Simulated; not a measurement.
# Ru4Na4O8, r2SCAN: a self-consistent calculation at fixed positions

Program: an electronic-structure code (development build), plane waves with its own PAW datasets. The cell is a slab in vacuum. It was generated, and needn't be a real material.

## Input

Lengths are in Å, energies in eV and positions fractional. Keys for the starting density, mixing and convergence are left out.

```yaml
crystal:
  lattice:
    - [2.975358, 0.0, 0.0]
    - [1.430286, -2.576593, 0.0]
    - [0.0, 0.0, 38.00192615]
  atoms:
    - { symbol: Ru, position: [0.209914, 0.180977, 0.34069091] }
    - { symbol: Ru, position: [0.743458, 0.859814, 0.4884494] }
    - { symbol: Ru, position: [0.496323, 0.477406, 0.62608786] }
    - { symbol: Ru, position: [0.068473, 0.126162, 0.77632713] }
    - { symbol: Na, position: [0.894003, 0.865236, 0.27059412] }
    - { symbol: Na, position: [0.475261, 0.533151, 0.4133183] }
    - { symbol: Na, position: [0.132677, 0.205648, 0.55271316] }
    - { symbol: Na, position: [0.73926, 0.849536, 0.70037121] }
    - { symbol: O, position: [0.215174, 0.234789, 0.22367287] }
    - { symbol: O, position: [0.800495, 0.866789, 0.37225697] }
    - { symbol: O, position: [0.480175, 0.523485, 0.51798386] }
    - { symbol: O, position: [0.074867, 0.203426, 0.65796233] }
    - { symbol: O, position: [0.559395, 0.491811, 0.31216711] }
    - { symbol: O, position: [0.177829, 0.157418, 0.45478374] }
    - { symbol: O, position: [0.842286, 0.769169, 0.5977072] }
    - { symbol: O, position: [0.396363, 0.46765, 0.74747514] }
kpoints:
  mp_grid: { grid: [7, 7, 1], shift: [0.5, 0.0, 0.0] }
magnetization:
  spin_polarized: false
scf:
  occupations: { method: fermi_dirac }
  lower_state_search: "off"
hamiltonian:
  pseudopotentials: { kind: paw }
  xc: r2scan
efield:
  axis: 3
  dipole_correction: true
  amplitude: 0.147
basis:
  ecutwfc: 500
```

## Result

- Free energy: -34057.5712 eV per cell, -2128.5982 eV per atom (its zero depends on the PAW datasets)
- Energy extrapolated to zero smearing: -34057.2821 eV per cell
- Valence electrons: 148
- k-points at the start of the run: 25
- Spin: not polarised

Electrons near each atom are the smooth valence density's integral over a sphere (radii in Å: Ru 1.40, Na 1.40, O 0.95). The spheres may overlap, only waves up to 11 Å⁻¹ are summed, and the values aren't ionic charges.

| Atom | Electrons |
|---|---|
| Ru 1 | 15.60 |
| Ru 2 | 15.58 |
| Ru 3 | 15.64 |
| Ru 4 | 15.11 |
| Na 5 | 8.47 |
| Na 6 | 8.57 |
| Na 7 | 8.75 |
| Na 8 | 8.44 |
| O 9 | 5.18 |
| O 10 | 5.75 |
| O 11 | 5.83 |
| O 12 | 5.75 |
| O 13 | 5.78 |
| O 14 | 5.72 |
| O 15 | 5.78 |
| O 16 | 5.71 |

Long-wave Fourier components of the smooth valence density, as the integral over the cell of the density times exp(-iG·r), in electrons:

| h k l | d, Å | Re | Im |
|---|---|---|---|
| 0 0 1 | 38.002 | -78.5 | 8.09 |
| 0 0 2 | 19.001 | -16.4 | 4.22 |
| 0 0 3 | 12.667 | 15.3 | -5.07 |
| 0 0 4 | 9.501 | 12.7 | -12.2 |
| 0 0 5 | 7.600 | -1.35 | 6.98 |
| 0 0 6 | 6.334 | 4.30 | 17.2 |
| 0 0 7 | 5.429 | -29.9 | -17.2 |
| 0 0 8 | 4.750 | 19.8 | -0.19 |
| 0 0 9 | 4.222 | 7.81 | 2.19 |
| 0 0 10 | 3.800 | -1.74 | -0.09 |
| 0 0 11 | 3.455 | -10.3 | 10.3 |
| 0 0 12 | 3.167 | -2.03 | -8.32 |
| 0 0 13 | 2.923 | 5.34 | -16.6 |
| 0 0 14 | 2.714 | 9.00 | 30.3 |

This state isn't known to be the ground state.
